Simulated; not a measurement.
# Tb2Al3Si2I3Bi3, a composed functional: a self-consistent calculation at fixed positions

Program: an electronic-structure code (development build), plane waves with its own PAW datasets. The cell is a stack of two films. It was generated, and needn't be a real material.

## Input

Lengths are in Å, energies in eV and positions fractional. Keys for the starting density, mixing and convergence are left out.

```yaml
crystal:
  lattice:
    - [6.49526, 0.101021, 0.059333]
    - [0.066537, 4.359812, -0.016568]
    - [0.10855, -0.046021, 11.957698]
  atoms:
    - { symbol: Tb, position: [0.728255, 0.899346, 0.310048] }
    - { symbol: Tb, position: [0.259919, 0.944855, 0.121468] }
    - { symbol: Al, position: [0.907091, 0.443462, 0.202406] }
    - { symbol: Al, position: [0.779867, 0.973579, 0.037106] }
    - { symbol: Al, position: [0.187766, 0.913657, 0.344649] }
    - { symbol: Si, position: [0.34785, 0.395002, 0.294768] }
    - { symbol: Si, position: [0.533294, 0.449173, 0.134191] }
    - { symbol: I, position: [0.91799, 0.708565, 0.487908] }
    - { symbol: I, position: [0.420963, 0.317128, 0.668115] }
    - { symbol: I, position: [0.954225, 0.742865, 0.899811] }
    - { symbol: Bi, position: [0.466777, 0.758333, 0.536327] }
    - { symbol: Bi, position: [0.986042, 0.294014, 0.711784] }
    - { symbol: Bi, position: [0.481692, 0.752917, 0.897153] }
kpoints:
  mp_grid: { grid: [3, 4, 2], shift: [0.0, 0.5, 0.5] }
magnetization:
  spin_polarized: false
scf:
  occupations: { method: methfessel_paxton, width: 0.0255 }
hamiltonian:
  pseudopotentials: { kind: paw }
  xc: { exchange: r2scan, correlation: pbe }
basis:
  ecutwfc: 500
```

## Result

- Free energy: -82602.6314 eV per cell, -6354.0486 eV per atom (its zero depends on the PAW datasets)
- Energy extrapolated to zero smearing: -82602.6315 eV per cell
- Valence electrons: 151
- k-points at the start of the run: 12
- Spin: not polarised

Electrons near each atom are the smooth valence density's integral over a sphere (radii in Å: Tb 1.40, Al 1.40, Si 1.40, I 1.40, Bi 1.40). The spheres may overlap, only waves up to 11 Å⁻¹ are summed, and the values aren't ionic charges.

| Atom | Electrons |
|---|---|
| Tb 1 | 17.04 |
| Tb 2 | 16.91 |
| Al 3 | 2.11 |
| Al 4 | 2.38 |
| Al 5 | 2.26 |
| Si 6 | 3.47 |
| Si 7 | 3.49 |
| I 8 | 15.29 |
| I 9 | 15.25 |
| I 10 | 15.31 |
| Bi 11 | 13.04 |
| Bi 12 | 12.81 |
| Bi 13 | 12.90 |

Long-wave Fourier components of the smooth valence density, as its integral over the cell times exp(-iG·r), in electrons:

| h k l | d, Å | Re | Im |
|---|---|---|---|
| 0 0 1 | 11.956 | -7.15 | 6.89 |
| 1 0 0 | 6.492 | -3.46 | 0.78 |
| 0 0 2 | 5.978 | 0.17 | -2.28 |
| 1 0 1 | 5.750 | 9.34 | -10.6 |
| 1 0 -1 | 5.662 | -3.54 | -14.7 |
| 1 0 2 | 4.439 | -29.3 | 12.2 |
| 0 1 0 | 4.358 | 11.4 | 36.9 |
| 1 0 -2 | 4.358 | 30.3 | -14.5 |
| 0 1 -1 | 4.105 | -3.71 | 28.0 |
| 0 1 1 | 4.084 | 24.4 | -19.5 |
| 0 0 3 | 3.985 | -4.02 | 12.4 |
| 1 1 0 | 3.671 | -15.9 | 1.20 |
| 1 -1 0 | 3.568 | 11.4 | -3.62 |
| 0 1 -2 | 3.535 | 29.2 | 33.5 |

This state isn't known to be the ground state.
